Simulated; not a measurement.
# Sb2Mg2Gd, a composed functional: a self-consistent calculation at fixed positions

Program: an electronic-structure code (development build), plane waves with its own PAW datasets. The cell is a crystal's, with a point defect. It was generated, and needn't be a real material.

## Input

Lengths are in Å, energies in eV and positions fractional. Keys for the starting density, mixing and convergence are left out.

```yaml
crystal:
  lattice:
    - [4.741105, 0.007836, -0.002039]
    - [-2.363767, 4.014293, -0.071304]
    - [-0.003396, -0.139126, 7.900887]
  atoms:
    - { symbol: Sb, position: [0.306542, 0.651095, 0.615098] }
    - { symbol: Mg, position: [0.678917, 0.364572, 0.392387] }
    - { symbol: Mg, position: [0.317665, 0.655015, 0.249456] }
    - { symbol: Sb, position: [0.692694, 0.355539, 0.748898] }
    - { symbol: Gd, position: [0.986423, 0.99056, 0.007709] }
kpoints:
  mp_grid: { grid: [5, 5, 3], shift: [0.5, 0.5, 0.5] }
magnetization:
  spin_polarized: false
scf:
  occupations: { method: fermi_dirac, width: 0.018 }
  lower_state_search: "off"
hamiltonian:
  pseudopotentials: { kind: paw }
  xc: { exchange: { slater: 0.47, pbe: 0.53 }, correlation: pbe }
basis:
  ecutwfc: 420
```

## Result

- Free energy: -25782.8456 eV per cell, -5156.5691 eV per atom (its zero depends on the PAW datasets)
- Energy extrapolated to zero smearing: -25782.7845 eV per cell
- Valence electrons: 68
- k-points at the start of the run: 38
- Spin: not polarised

Electrons near each atom are the smooth valence density's integral over a sphere (radii in Å: Sb 1.40, Mg 1.40, Gd 1.40). The spheres may overlap, only waves up to 11 Å⁻¹ are summed, and the values aren't ionic charges.

| Atom | Electrons |
|---|---|
| Sb 1 | 13.11 |
| Mg 2 | 8.89 |
| Mg 3 | 8.97 |
| Sb 4 | 13.19 |
| Gd 5 | 15.75 |

Long-wave Fourier components of the smooth valence density, as its integral over the cell times exp(-iG·r), in electrons:

| h k l | d, Å | Re | Im |
|---|---|---|---|
| 0 0 1 | 7.897 | -1.29 | 6.76 |
| 1 0 0 | 4.089 | -1.46 | 1.05 |
| 1 -1 0 | 4.077 | -6.17 | -0.47 |
| 0 1 0 | 4.016 | -9.91 | 1.63 |
| 0 0 2 | 3.949 | -2.97 | -4.40 |
| 1 0 -1 | 3.659 | 23.2 | 4.10 |
| 1 -1 1 | 3.649 | 24.0 | -4.27 |
| 0 1 -1 | 3.632 | 15.1 | 2.44 |
| 1 0 1 | 3.603 | 11.3 | 1.44 |
| 1 -1 -1 | 3.597 | 13.3 | 3.34 |
| 0 1 1 | 3.530 | 25.3 | -4.08 |
| 1 0 -2 | 2.867 | 28.8 | 0.35 |
| 0 1 -2 | 2.867 | 5.72 | 1.72 |
| 1 -1 2 | 2.861 | 30.0 | 2.31 |

This state isn't known to be the ground state.
